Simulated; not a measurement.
# As11Pb3, PBE: a self-consistent calculation at fixed positions

Program: an electronic-structure code (development build), plane waves with its own PAW datasets. The cell is a slab in vacuum. It was generated, and needn't be a real material.

## Input

Lengths are in Å, energies in eV and positions fractional. Keys for the starting density, mixing and convergence are left out.

```yaml
crystal:
  lattice:
    - [7.095597, 0.0, 0.0]
    - [3.29577, 7.300393, 0.0]
    - [0.0, 0.0, 24.25645275]
  atoms:
    - { symbol: As, position: [0.617582, 0.819978, 0.42954803] }
    - { symbol: As, position: [0.67078, 0.553344, 0.57626495] }
    - { symbol: As, position: [0.532147, 0.776697, 0.63694723] }
    - { symbol: As, position: [0.371506, 0.111496, 0.48941047] }
    - { symbol: Pb, position: [0.166789, 0.003823, 0.56676126] }
    - { symbol: As, position: [0.123282, 0.267569, 0.43127419] }
    - { symbol: As, position: [0.334635, 0.775848, 0.42977188] }
    - { symbol: As, position: [0.457789, 0.494181, 0.55469124] }
    - { symbol: Pb, position: [0.96854, 0.567887, 0.47972727] }
    - { symbol: Pb, position: [0.978138, 0.03541, 0.36305278] }
    - { symbol: As, position: [0.536823, 0.450127, 0.39618048] }
    - { symbol: As, position: [0.647045, 0.193679, 0.4788224] }
    - { symbol: As, position: [0.157068, 0.726636, 0.50914755] }
    - { symbol: As, position: [0.96252, 0.323466, 0.6275075] }
kpoints:
  mp_grid: { grid: [3, 3, 1], shift: [0.5, 0.5, 0.0] }
magnetization:
  spin_polarized: false
scf:
  occupations: { method: fermi_dirac }
hamiltonian:
  pseudopotentials: { kind: paw }
  xc: pbe
basis:
  ecutwfc: 420
```

## Result

- Free energy: -89123.8044 eV per cell, -6365.9860 eV per atom (its zero depends on the PAW datasets)
- Energy extrapolated to zero smearing: -89123.6686 eV per cell
- Valence electrons: 207
- k-points at the start of the run: 5
- Spin: not polarised

Electrons near each atom are the smooth valence density's integral over a sphere (radii in Å: As 1.40, Pb 1.40). The spheres may overlap, only waves up to 11 Å⁻¹ are summed, and the values aren't ionic charges.

| Atom | Electrons |
|---|---|
| As 1 | 14.12 |
| As 2 | 15.20 |
| As 3 | 13.97 |
| As 4 | 14.37 |
| Pb 5 | 12.05 |
| As 6 | 14.23 |
| As 7 | 14.31 |
| As 8 | 14.94 |
| Pb 9 | 12.31 |
| Pb 10 | 11.85 |
| As 11 | 13.74 |
| As 12 | 13.88 |
| As 13 | 14.42 |
| As 14 | 13.79 |

Long-wave Fourier components of the smooth valence density, as its integral over the cell times exp(-iG·r), in electrons:

| h k l | d, Å | Re | Im |
|---|---|---|---|
| 0 0 1 | 24.256 | -179 | -2.79 |
| 0 0 2 | 12.128 | 111 | 8.25 |
| 0 0 3 | 8.085 | -37.4 | -16.2 |
| 0 1 0 | 7.300 | -11.0 | 7.17 |
| 0 1 1 | 6.991 | 5.78 | -18.5 |
| 0 1 -1 | 6.991 | 15.6 | 5.79 |
| 1 0 0 | 6.467 | -20.8 | -11.3 |
| 1 1 0 | 6.294 | 17.7 | -45.9 |
| 0 1 2 | 6.255 | -2.49 | 22.1 |
| 0 1 -2 | 6.255 | -14.6 | -13.7 |
| 1 0 1 | 6.249 | 15.1 | 10.9 |
| 1 0 -1 | 6.249 | 24.4 | 16.0 |
| 1 1 1 | 6.092 | 6.30 | 25.2 |
| 1 1 -1 | 6.092 | -32.6 | 41.0 |

This state isn't known to be the ground state.
